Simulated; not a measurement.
# Cd6Mg, r2SCAN: a self-consistent calculation at fixed positions

Program: an electronic-structure code (development build), plane waves with its own PAW datasets. The cell is a crystal's, with a point defect. It was generated, and needn't be a real material.

## Input

Lengths are in Å, energies in eV and positions fractional. Keys for the starting density, mixing and convergence are left out.

```yaml
crystal:
  lattice:
    - [3.022973, 5.434721, 0.071518]
    - [-2.982532, 5.411372, -0.089314]
    - [0.131635, -3.624635, 5.625464]
  atoms:
    - { symbol: Cd, position: [0.278945, 0.626845, 0.811284] }
    - { symbol: Cd, position: [0.897167, 0.214015, 0.759062] }
    - { symbol: Cd, position: [0.638546, 0.859088, 0.768154] }
    - { symbol: Cd, position: [0.712975, 0.395119, 0.194794] }
    - { symbol: Cd, position: [0.096078, 0.714009, 0.212752] }
    - { symbol: Cd, position: [0.39479, 0.054639, 0.226281] }
    - { symbol: Mg, position: [0.461633, 0.499086, 0.51004] }
kpoints:
  mp_grid: { grid: [4, 4, 3], shift: [0.0, 0.5, 0.0] }
magnetization:
  spin_polarized: false
scf:
  occupations: { method: fermi_dirac }
  lower_state_search: "off"
hamiltonian:
  pseudopotentials: { kind: paw }
  xc: r2scan
basis:
  ecutwfc: 500
```

## Result

- Free energy: -51532.2440 eV per cell, -7361.7491 eV per atom (its zero depends on the PAW datasets)
- Energy extrapolated to zero smearing: -51532.1929 eV per cell
- Valence electrons: 130
- k-points at the start of the run: 24
- Spin: not polarised

Electrons near each atom are the smooth valence density's integral over a sphere (radii in Å: Cd 1.40, Mg 1.40). The spheres may overlap, only waves up to 11 Å⁻¹ are summed, and the values aren't ionic charges.

| Atom | Electrons |
|---|---|
| Cd 1 | 18.79 |
| Cd 2 | 18.67 |
| Cd 3 | 18.70 |
| Cd 4 | 18.65 |
| Cd 5 | 18.70 |
| Cd 6 | 18.70 |
| Mg 7 | 9.44 |

Long-wave Fourier components of the smooth valence density, as its integral over the cell times exp(-iG·r), in electrons:

| h k l | d, Å | Re | Im |
|---|---|---|---|
| 0 0 1 | 5.614 | 13.5 | 0.85 |
| 1 1 -1 | 5.167 | -2.96 | -7.16 |
| 1 0 0 | 5.092 | -12.2 | 0.94 |
| 0 1 0 | 4.931 | -7.09 | 9.11 |
| 1 1 0 | 4.552 | 21.2 | 0.19 |
| 0 1 -1 | 4.542 | 9.32 | 1.13 |
| 1 0 -1 | 4.379 | 17.5 | -2.84 |
| 1 0 1 | 3.362 | -4.19 | 2.00 |
| 1 1 -2 | 3.331 | 6.64 | 4.88 |
| 0 1 1 | 3.207 | -3.66 | 6.63 |
| 2 1 -1 | 3.107 | -37.3 | 2.06 |
| 1 2 -1 | 3.086 | -32.3 | -10.5 |
| 1 -1 0 | 3.000 | -26.6 | 5.47 |
| 0 1 -2 | 2.896 | -4.39 | -6.05 |

This state isn't known to be the ground state.
